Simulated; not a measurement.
# P16O24, r2SCAN: a self-consistent calculation at fixed positions

Program: an electronic-structure code (development build), plane waves with its own PAW datasets. The cell is a slab in vacuum. It was generated, and needn't be a real material.

## Input

Lengths are in Å, energies in eV and positions fractional. Keys for the starting density, mixing and convergence are left out.

```yaml
crystal:
  lattice:
    - [5.148171, 0.0, 0.0]
    - [2.554553, 4.910373, 0.0]
    - [0.0, 0.0, 33.44381499]
  atoms:
    - { symbol: P, position: [0.432422, 0.886271, 0.32281356] }
    - { symbol: P, position: [0.140998, 0.560613, 0.45081268] }
    - { symbol: P, position: [0.72317, 0.34798, 0.5805215] }
    - { symbol: P, position: [0.408539, 0.098284, 0.70701397] }
    - { symbol: P, position: [0.73053, 0.3746, 0.29569799] }
    - { symbol: P, position: [0.3746, 0.106388, 0.42463684] }
    - { symbol: P, position: [0.002204, 0.800206, 0.55878843] }
    - { symbol: P, position: [0.641124, 0.518784, 0.67909676] }
    - { symbol: P, position: [0.060084, 0.726898, 0.3645578] }
    - { symbol: P, position: [0.677968, 0.400117, 0.49342274] }
    - { symbol: P, position: [0.358608, 0.176041, 0.62010771] }
    - { symbol: P, position: [0.966232, 0.865638, 0.74584239] }
    - { symbol: P, position: [0.051743, 0.542553, 0.25744949] }
    - { symbol: P, position: [0.779573, 0.278962, 0.38787874] }
    - { symbol: P, position: [0.41791, 0.000511, 0.514251] }
    - { symbol: P, position: [0.117202, 0.693966, 0.64661168] }
    - { symbol: O, position: [0.467589, 0.523657, 0.35272962] }
    - { symbol: O, position: [0.170515, 0.255667, 0.48062559] }
    - { symbol: O, position: [0.776942, 0.957578, 0.60372303] }
    - { symbol: O, position: [0.414782, 0.717602, 0.73469403] }
    - { symbol: O, position: [0.868426, 0.591704, 0.3112997] }
    - { symbol: O, position: [0.590628, 0.302508, 0.44054556] }
    - { symbol: O, position: [0.189339, 0.067616, 0.56358696] }
    - { symbol: O, position: [0.835785, 0.793525, 0.69855889] }
    - { symbol: O, position: [0.400576, 0.692554, 0.27415742] }
    - { symbol: O, position: [0.051275, 0.406569, 0.40084158] }
    - { symbol: O, position: [0.749721, 0.101362, 0.52732106] }
    - { symbol: O, position: [0.33884, 0.886879, 0.66048826] }
    - { symbol: O, position: [0.056237, 0.032956, 0.33470347] }
    - { symbol: O, position: [0.690713, 0.780423, 0.46780407] }
    - { symbol: O, position: [0.276659, 0.508033, 0.58483107] }
    - { symbol: O, position: [0.958726, 0.241177, 0.71497767] }
    - { symbol: O, position: [0.606574, 0.007507, 0.37480381] }
    - { symbol: O, position: [0.210317, 0.712494, 0.50455486] }
    - { symbol: O, position: [0.919455, 0.4191, 0.63209103] }
    - { symbol: O, position: [0.963757, 0.269202, 0.25415761] }
    - { symbol: O, position: [0.451919, 0.154367, 0.28756616] }
    - { symbol: O, position: [0.105763, 0.882685, 0.40942499] }
    - { symbol: O, position: [0.720684, 0.671586, 0.54410534] }
    - { symbol: O, position: [0.351927, 0.397499, 0.66750655] }
kpoints:
  mp_grid: { grid: [4, 4, 1], shift: [0.0, 0.5, 0.0] }
magnetization:
  spin_polarized: false
scf:
  occupations: { method: fermi_dirac, width: 0.0108 }
  lower_state_search: "off"
hamiltonian:
  pseudopotentials: { kind: paw }
  xc: r2scan
efield:
  axis: 3
  dipole_correction: true
basis:
  ecutwfc: 500
```

## Result

- Free energy: -25739.9964 eV per cell, -643.4999 eV per atom (its zero depends on the PAW datasets)
- Energy extrapolated to zero smearing: -25739.9938 eV per cell
- Valence electrons: 224
- k-points at the start of the run: 8
- Spin: not polarised

Electrons near each atom are the smooth valence density's integral over a sphere (radii in Å: P 1.39, O 0.95). The spheres may overlap, only waves up to 11 Å⁻¹ are summed, and the values aren't ionic charges.

| Atom | Electrons |
|---|---|
| P 1 | 5.12 |
| P 2 | 4.77 |
| P 3 | 4.27 |
| P 4 | 4.33 |
| P 5 | 5.62 |
| P 6 | 4.87 |
| P 7 | 5.55 |
| P 8 | 4.66 |
| P 9 | 5.08 |
| P 10 | 4.43 |
| P 11 | 4.62 |
| P 12 | 4.25 |
| P 13 | 4.47 |
| P 14 | 4.77 |
| P 15 | 4.98 |
| P 16 | 5.24 |
| O 17 | 5.69 |
| O 18 | 5.77 |
| O 19 | 5.71 |
| O 20 | 5.47 |
| O 21 | 5.77 |
| O 22 | 5.72 |
| O 23 | 5.61 |
| O 24 | 5.66 |
| O 25 | 5.58 |
| O 26 | 5.75 |
| O 27 | 5.74 |
| O 28 | 5.68 |
| O 29 | 5.74 |
| O 30 | 5.57 |
| O 31 | 5.72 |
| O 32 | 5.52 |
| O 33 | 5.63 |
| O 34 | 5.57 |
| O 35 | 5.63 |
| O 36 | 5.76 |
| O 37 | 5.51 |
| O 38 | 5.69 |
| O 39 | 5.64 |
| O 40 | 5.90 |

Long-wave Fourier components of the smooth valence density, as its integral over the cell times exp(-iG·r), in electrons:

| h k l | d, Å | Re | Im |
|---|---|---|---|
| 0 0 1 | 33.444 | -139 | -3.18 |
| 0 0 2 | 16.722 | -4.90 | -0.24 |
| 0 0 3 | 11.148 | 44.5 | 3.99 |
| 0 0 4 | 8.361 | 5.81 | -1.58 |
| 0 0 5 | 6.689 | -27.3 | -0.59 |
| 0 0 6 | 5.574 | -2.93 | -3.93 |
| 0 1 0 | 4.910 | -1.54 | 1.78 |
| 0 1 1 | 4.858 | -10.2 | 5.23 |
| 0 1 -1 | 4.858 | 7.19 | -4.09 |
| 0 0 7 | 4.778 | 17.3 | 7.95 |
| 0 1 2 | 4.711 | 8.12 | -1.99 |
| 0 1 -2 | 4.711 | 3.03 | -5.00 |
| 1 0 0 | 4.567 | 4.72 | -4.08 |
| 1 1 0 | 4.552 | -0.33 | -3.84 |

This state isn't known to be the ground state.
